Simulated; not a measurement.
# Tb4Sn2Ni4, PBE +U: a self-consistent calculation at fixed positions

Program: an electronic-structure code (development build), plane waves with its own PAW datasets. The cell is a known structure type with other elements put in, at an estimated volume. It was generated, and needn't be a real material.

## Input

Lengths are in Å, energies in eV and positions fractional. Keys for the starting density, mixing and convergence are left out.

```yaml
crystal:
  lattice:
    - [7.50386088, 0.0, 0.0]
    - [0.0, 7.50386088, 0.0]
    - [0.0, 0.0, 3.57588663]
  atoms:
    - { symbol: Tb, position: [0.1651, 0.6651, 0.5], spin: 6.0 }
    - { symbol: Tb, position: [0.3349, 0.1651, 0.5], spin: 6.0 }
    - { symbol: Tb, position: [0.8349, 0.3349, 0.5], spin: 6.0 }
    - { symbol: Tb, position: [0.6651, 0.8349, 0.5], spin: 6.0 }
    - { symbol: Sn, position: [0.0, 0.0, 0.0] }
    - { symbol: Sn, position: [0.5, 0.5, 0.0] }
    - { symbol: Ni, position: [0.3766, 0.8766, 0.0], spin: 2.0 }
    - { symbol: Ni, position: [0.1234, 0.3766, 0.0], spin: 2.0 }
    - { symbol: Ni, position: [0.6234, 0.1234, 0.0], spin: 2.0 }
    - { symbol: Ni, position: [0.8766, 0.6234, 0.0], spin: 2.0 }
kpoints:
  mp_grid: { grid: [3, 3, 5], shift: [0.5, 0.5, 0.5] }
magnetization:
  spin_polarized: true
scf:
  occupations: { method: methfessel_paxton, width: 0.0585 }
hamiltonian:
  pseudopotentials: { kind: paw }
  xc: pbe
  hubbard:
    projectors: all-electron-ortho-atomic
    sites:
      - { species: Ni, l: d, u_eff: 4.23 }
      - { species: Tb, l: f, u_eff: 5.99 }
basis:
  ecutwfc: 420
```

## Result

- Free energy: -75178.6632 eV per cell, -7517.8663 eV per atom (its zero depends on the PAW datasets)
- Energy extrapolated to zero smearing: -75178.6635 eV per cell
- Valence electrons: 176
- k-points at the start of the run: 23 (the crystal's symmetry wasn't imposed)
- Spin: collinear
- Total spin moment of the cell: about 24.8 μB

Electrons near each atom are the smooth valence density's integral over a sphere (radii in Å: Tb 1.40, Sn 1.40, Ni 1.38). The spheres may overlap, only waves up to 11 Å⁻¹ are summed, and the values aren't ionic charges. The spin moments are the program's own, from other spheres that don't overlap.

| Atom | Electrons | Spin moment, μB |
|---|---|---|
| Tb 1 | 16.72 | 6.07 |
| Tb 2 | 16.72 | 6.07 |
| Tb 3 | 16.72 | 6.07 |
| Tb 4 | 16.72 | 6.07 |
| Sn 5 | 12.26 | -0.01 |
| Sn 6 | 12.26 | -0.01 |
| Ni 7 | 17.73 | -0.05 |
| Ni 8 | 17.73 | -0.05 |
| Ni 9 | 17.73 | -0.05 |
| Ni 10 | 17.73 | -0.05 |

Long-wave Fourier components of the smooth valence density, as its integral over the cell times exp(-iG·r), in electrons:

| h k l | d, Å | Re | Im |
|---|---|---|---|
| 1 1 0 | 5.306 | -26.8 | 0.00 |
| 1 -1 0 | 5.306 | -26.8 | 0.00 |
| 0 2 0 | 3.752 | -5.18 | 0.00 |
| 2 0 0 | 3.752 | -5.18 | 0.00 |
| 0 0 1 | 3.576 | 26.1 | 0.01 |
| 1 2 0 | 3.356 | 2.82 | 0.00 |
| 1 -2 0 | 3.356 | -2.82 | 0.00 |
| 2 1 0 | 3.356 | -2.82 | 0.00 |
| 2 -1 0 | 3.356 | 2.82 | 0.00 |
| 1 1 1 | 2.965 | 0.05 | 0.00 |
| 1 1 -1 | 2.965 | 0.05 | 0.00 |
| 1 -1 1 | 2.965 | 0.05 | 0.00 |
| 1 -1 -1 | 2.965 | 0.05 | 0.00 |
| 2 2 0 | 2.653 | 24.2 | 0.00 |

This state isn't known to be the ground state. An open f shell has many self-consistent states, and a run often ends in a higher one.
